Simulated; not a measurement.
# Cu2Yb2Sb4, PBE: a self-consistent calculation at fixed positions

Program: an electronic-structure code (development build), plane waves with its own PAW datasets. The cell is a known structure type with other elements put in, then strained and with its atoms displaced. It was generated, and needn't be a real material.

## Input

Lengths are in Å, energies in eV and positions fractional. Keys for the starting density, mixing and convergence are left out.

```yaml
crystal:
  lattice:
    - [4.159272, 0.029587, 0.049719]
    - [0.029587, 4.083321, -0.130191]
    - [0.126084, -0.330155, 10.191955]
  atoms:
    - { symbol: Cu, position: [0.769379, 0.227526, 0.494378] }
    - { symbol: Cu, position: [0.24817, 0.743404, 0.497296] }
    - { symbol: Yb, position: [0.213117, 0.240185, 0.236322] }
    - { symbol: Yb, position: [0.756666, 0.771461, 0.777566] }
    - { symbol: Sb, position: [0.738017, 0.258773, 0.005733] }
    - { symbol: Sb, position: [0.254688, 0.763536, 0.99114] }
    - { symbol: Sb, position: [0.757684, 0.717181, 0.329128] }
    - { symbol: Sb, position: [0.235998, 0.247495, 0.649796] }
kpoints:
  mp_grid: { grid: [4, 5, 2], shift: [0.5, 0.0, 0.5] }
magnetization:
  spin_polarized: false
scf:
  occupations: { method: fermi_dirac }
  lower_state_search: "off"
hamiltonian:
  pseudopotentials: { kind: paw }
  xc: pbe
basis:
  ecutwfc: 420
```

## Result

- Free energy: -66781.5195 eV per cell, -8347.6899 eV per atom (its zero depends on the PAW datasets)
- Energy extrapolated to zero smearing: -66781.4023 eV per cell
- Valence electrons: 146
- k-points at the start of the run: 20
- Spin: not polarised

Electrons near each atom are the smooth valence density's integral over a sphere (radii in Å: Cu 1.40, Yb 1.40, Sb 1.40). The spheres may overlap, only waves up to 11 Å⁻¹ are summed, and the values aren't ionic charges.

| Atom | Electrons |
|---|---|
| Cu 1 | 18.59 |
| Cu 2 | 18.59 |
| Yb 3 | 22.14 |
| Yb 4 | 22.12 |
| Sb 5 | 13.28 |
| Sb 6 | 13.28 |
| Sb 7 | 13.35 |
| Sb 8 | 13.35 |

Long-wave Fourier components of the smooth valence density, as its integral over the cell times exp(-iG·r), in electrons:

| h k l | d, Å | Re | Im |
|---|---|---|---|
| 0 0 1 | 10.174 | -17.8 | -1.96 |
| 0 0 2 | 5.087 | 8.46 | 4.36 |
| 1 0 0 | 4.158 | 7.80 | 0.38 |
| 0 1 0 | 4.077 | 3.62 | -0.25 |
| 1 0 1 | 3.883 | -20.8 | -0.33 |
| 0 1 -1 | 3.871 | 20.4 | -0.68 |
| 1 0 -1 | 3.816 | 13.6 | 6.19 |
| 0 1 1 | 3.703 | -19.7 | 5.98 |
| 0 0 3 | 3.391 | -5.56 | 3.79 |
| 0 1 -2 | 3.286 | 26.5 | -0.22 |
| 1 0 2 | 3.260 | -28.6 | -2.74 |
| 1 0 -2 | 3.181 | 20.1 | -1.34 |
| 0 1 2 | 3.086 | -26.1 | -1.95 |
| 1 1 0 | 2.934 | -2.46 | -3.91 |

This state isn't known to be the ground state.
